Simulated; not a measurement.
# Si2NbOs2, PBEsol: a self-consistent calculation at fixed positions

Program: an electronic-structure code (development build), plane waves with its own PAW datasets. The cell is a known structure type with other elements put in, then strained and with its atoms displaced. It was generated, and needn't be a real material.

## Input

Lengths are in Å, energies in eV and positions fractional. Keys for the starting density, mixing and convergence are left out.

```yaml
crystal:
  lattice:
    - [-0.049824, 4.007784, -0.081161]
    - [4.079684, -0.049824, -0.052392]
    - [2.076256, 2.073981, -4.821655]
  atoms:
    - { symbol: Si, position: [0.420088, 0.41531, 0.209606] }
    - { symbol: Si, position: [0.670822, 0.645747, 0.699749] }
    - { symbol: Nb, position: [0.041516, 0.993207, 0.020915] }
    - { symbol: Os, position: [0.742757, 0.281257, 0.503682] }
    - { symbol: Os, position: [0.286827, 0.798582, 0.492691] }
kpoints:
  mp_grid: { grid: [5, 5, 4], shift: [0.0, 0.5, 0.5] }
magnetization:
  spin_polarized: false
scf:
  occupations: { method: fermi_dirac }
  lower_state_search: "off"
hamiltonian:
  pseudopotentials: { kind: paw }
  xc: pbesol
basis:
  ecutwfc: 420
```

## Result

- Free energy: -28240.5716 eV per cell, -5648.1143 eV per atom (its zero depends on the PAW datasets)
- Energy extrapolated to zero smearing: -28240.5128 eV per cell
- Valence electrons: 53
- k-points at the start of the run: 50
- Spin: not polarised

Electrons near each atom are the smooth valence density's integral over a sphere (radii in Å: Si 1.40, Nb 1.40, Os 1.40). The spheres may overlap, only waves up to 11 Å⁻¹ are summed, and the values aren't ionic charges.

| Atom | Electrons |
|---|---|
| Si 1 | 4.01 |
| Si 2 | 4.87 |
| Nb 3 | 11.01 |
| Os 4 | 15.38 |
| Os 5 | 15.37 |

Long-wave Fourier components of the smooth valence density, as its integral over the cell times exp(-iG·r), in electrons:

| h k l | d, Å | Re | Im |
|---|---|---|---|
| 0 0 1 | 4.751 | -15.8 | -1.58 |
| 0 1 1 | 3.784 | 5.61 | -0.86 |
| 1 0 1 | 3.745 | 7.50 | -3.39 |
| 0 1 0 | 3.712 | 6.78 | 0.59 |
| 1 0 0 | 3.638 | 2.52 | -1.13 |
| 1 -1 0 | 2.894 | -9.23 | -4.97 |
| 1 1 1 | 2.821 | -8.32 | 3.08 |
| 1 0 2 | 2.535 | 4.56 | -2.41 |
| 0 1 2 | 2.534 | 5.98 | -0.76 |
| 1 -1 1 | 2.483 | 19.0 | 0.27 |
| 1 1 2 | 2.478 | 18.0 | -6.97 |
| 0 1 -1 | 2.470 | 4.61 | 0.94 |
| 1 -1 -1 | 2.460 | 19.0 | 1.25 |
| 1 0 -1 | 2.436 | 8.13 | -1.32 |

This state isn't known to be the ground state.
